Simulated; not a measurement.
# SbFe2Na3O6, r2SCAN: a self-consistent calculation at fixed positions

Program: an electronic-structure code (development build), plane waves with its own PAW datasets. The cell is strained, with displaced atoms. It was generated, and needn't be a real material.

## Input

Lengths are in Å, energies in eV and positions fractional. Keys for the starting density, mixing and convergence are left out.

```yaml
crystal:
  lattice:
    - [2.47752, 4.817247, 0.038029]
    - [2.626538, -4.903357, 0.081234]
    - [1.586259, -0.00361, -5.395834]
  atoms:
    - { symbol: Sb, position: [0.02688, 0.043283, 0.035104] }
    - { symbol: Fe, position: [0.636567, 0.30943, 0.028624] }
    - { symbol: Fe, position: [0.296525, 0.649289, 0.030826] }
    - { symbol: Na, position: [0.443494, 0.449848, 0.500196] }
    - { symbol: Na, position: [0.811071, 0.147019, 0.514289] }
    - { symbol: Na, position: [0.164068, 0.812764, 0.511874] }
    - { symbol: O, position: [0.552379, 0.875466, 0.224057] }
    - { symbol: O, position: [0.029056, 0.2891, 0.81017] }
    - { symbol: O, position: [0.359124, 0.029304, 0.790572] }
    - { symbol: O, position: [0.987833, 0.694609, 0.204425] }
    - { symbol: O, position: [0.787227, 0.727325, 0.836407] }
    - { symbol: O, position: [0.258538, 0.220359, 0.222969] }
kpoints:
  mp_grid: { grid: [4, 4, 4], shift: [0.0, 0.0, 0.0] }
magnetization:
  spin_polarized: false
scf:
  occupations: { method: tetrahedron }
  lower_state_search: "off"
hamiltonian:
  pseudopotentials: { kind: paw }
  xc: r2scan
basis:
  ecutwfc: 500
```

## Result

- Free energy: -23343.8759 eV per cell, -1945.3230 eV per atom (its zero depends on the PAW datasets)
- Valence electrons: 110
- k-points at the start of the run: 36
- Spin: not polarised

Electrons near each atom are the smooth valence density's integral over a sphere (radii in Å: Sb 1.40, Fe 1.40, Na 1.40, O 0.95). The spheres may overlap, only waves up to 11 Å⁻¹ are summed, and the values aren't ionic charges.

| Atom | Electrons |
|---|---|
| Sb 1 | 14.91 |
| Fe 2 | 15.61 |
| Fe 3 | 15.85 |
| Na 4 | 8.53 |
| Na 5 | 8.47 |
| Na 6 | 8.75 |
| O 7 | 5.73 |
| O 8 | 5.90 |
| O 9 | 5.67 |
| O 10 | 5.79 |
| O 11 | 5.67 |
| O 12 | 6.01 |

Long-wave Fourier components of the smooth valence density, as its integral over the cell times exp(-iG·r), in electrons:

| h k l | d, Å | Re | Im |
|---|---|---|---|
| 0 0 1 | 5.431 | 25.7 | -7.48 |
| 1 -1 0 | 4.858 | -0.49 | -2.40 |
| 0 1 0 | 4.456 | 4.38 | -3.25 |
| 1 0 0 | 4.338 | 0.98 | -9.68 |
| 0 1 1 | 3.917 | 1.86 | -0.34 |
| 1 0 1 | 3.853 | -3.01 | 1.85 |
| 1 -1 1 | 3.635 | -1.07 | -1.91 |
| 1 -1 -1 | 3.607 | -0.74 | -1.55 |
| 0 1 -1 | 3.110 | -5.52 | -2.15 |
| 1 0 -1 | 3.061 | 3.65 | -4.05 |
| 1 -2 0 | 2.749 | 2.37 | 7.25 |
| 0 0 2 | 2.716 | 25.8 | -9.75 |
| 2 -1 0 | 2.666 | 9.68 | 1.92 |
| 1 -2 -1 | 2.602 | 24.7 | 9.41 |

This state isn't known to be the ground state.
